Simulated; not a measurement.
# B2YRu3, a composed functional: a self-consistent calculation at fixed positions

Program: an electronic-structure code (development build), plane waves with its own PAW datasets. The cell is a known structure type with other elements put in, then strained and with its atoms displaced. It was generated, and needn't be a real material.

## Input

Lengths are in Å, energies in eV and positions fractional. Keys for the starting density, mixing and convergence are left out.

```yaml
crystal:
  lattice:
    - [2.67534, 4.587665, 0.15223]
    - [2.610408, -4.550134, -0.112023]
    - [-0.002941, -0.086994, -3.207281]
  atoms:
    - { symbol: B, position: [0.368563, 0.726068, 0.054747] }
    - { symbol: B, position: [0.63986, 0.306984, 0.015537] }
    - { symbol: "Y", position: [0.001925, 0.960894, 0.049465] }
    - { symbol: Ru, position: [0.547884, 0.079692, 0.519502] }
    - { symbol: Ru, position: [0.04454, 0.497617, 0.503911] }
    - { symbol: Ru, position: [0.517254, 0.517261, 0.448727] }
kpoints:
  mp_grid: { grid: [4, 4, 6], shift: [0.0, 0.5, 0.5] }
magnetization:
  spin_polarized: false
scf:
  occupations: { method: fermi_dirac, width: 0.0402 }
  lower_state_search: "off"
hamiltonian:
  pseudopotentials: { kind: paw }
  xc: { exchange: r2scan, correlation: pbesol }
basis:
  ecutwfc: 500
```

## Result

- Free energy: -21876.3658 eV per cell, -3646.0610 eV per atom (its zero depends on the PAW datasets)
- Energy extrapolated to zero smearing: -21876.3555 eV per cell
- Valence electrons: 65
- k-points at the start of the run: 48
- Spin: not polarised

Electrons near each atom are the smooth valence density's integral over a sphere (radii in Å: B 1.15, Y 1.40, Ru 1.40). The spheres may overlap, only waves up to 11 Å⁻¹ are summed, and the values aren't ionic charges.

| Atom | Electrons |
|---|---|
| B 1 | 3.15 |
| B 2 | 3.58 |
| Y 3 | 9.02 |
| Ru 4 | 16.11 |
| Ru 5 | 15.54 |
| Ru 6 | 15.77 |

Long-wave Fourier components of the smooth valence density, as the integral over the cell of the density times exp(-iG·r), in electrons:

| h k l | d, Å | Re | Im |
|---|---|---|---|
| 1 0 0 | 4.602 | -7.82 | 1.65 |
| 1 -1 0 | 4.563 | -6.95 | -1.02 |
| 0 1 0 | 4.546 | -7.89 | -2.92 |
| 0 0 1 | 3.203 | -21.8 | -4.25 |
| 1 -1 -1 | 2.694 | 11.5 | 2.99 |
| 1 0 -1 | 2.673 | 11.0 | -1.88 |
| 2 -1 0 | 2.653 | -0.74 | 3.72 |
| 0 1 1 | 2.645 | 14.2 | 6.57 |
| 1 1 0 | 2.643 | 0.43 | 7.52 |
| 1 -2 0 | 2.621 | -0.99 | -10.8 |
| 0 1 -1 | 2.593 | 11.0 | 2.09 |
| 1 0 1 | 2.587 | 10.3 | -0.09 |
| 1 -1 1 | 2.555 | 10.8 | -6.74 |
| 2 0 0 | 2.301 | 22.3 | -9.60 |

This state isn't known to be the ground state.
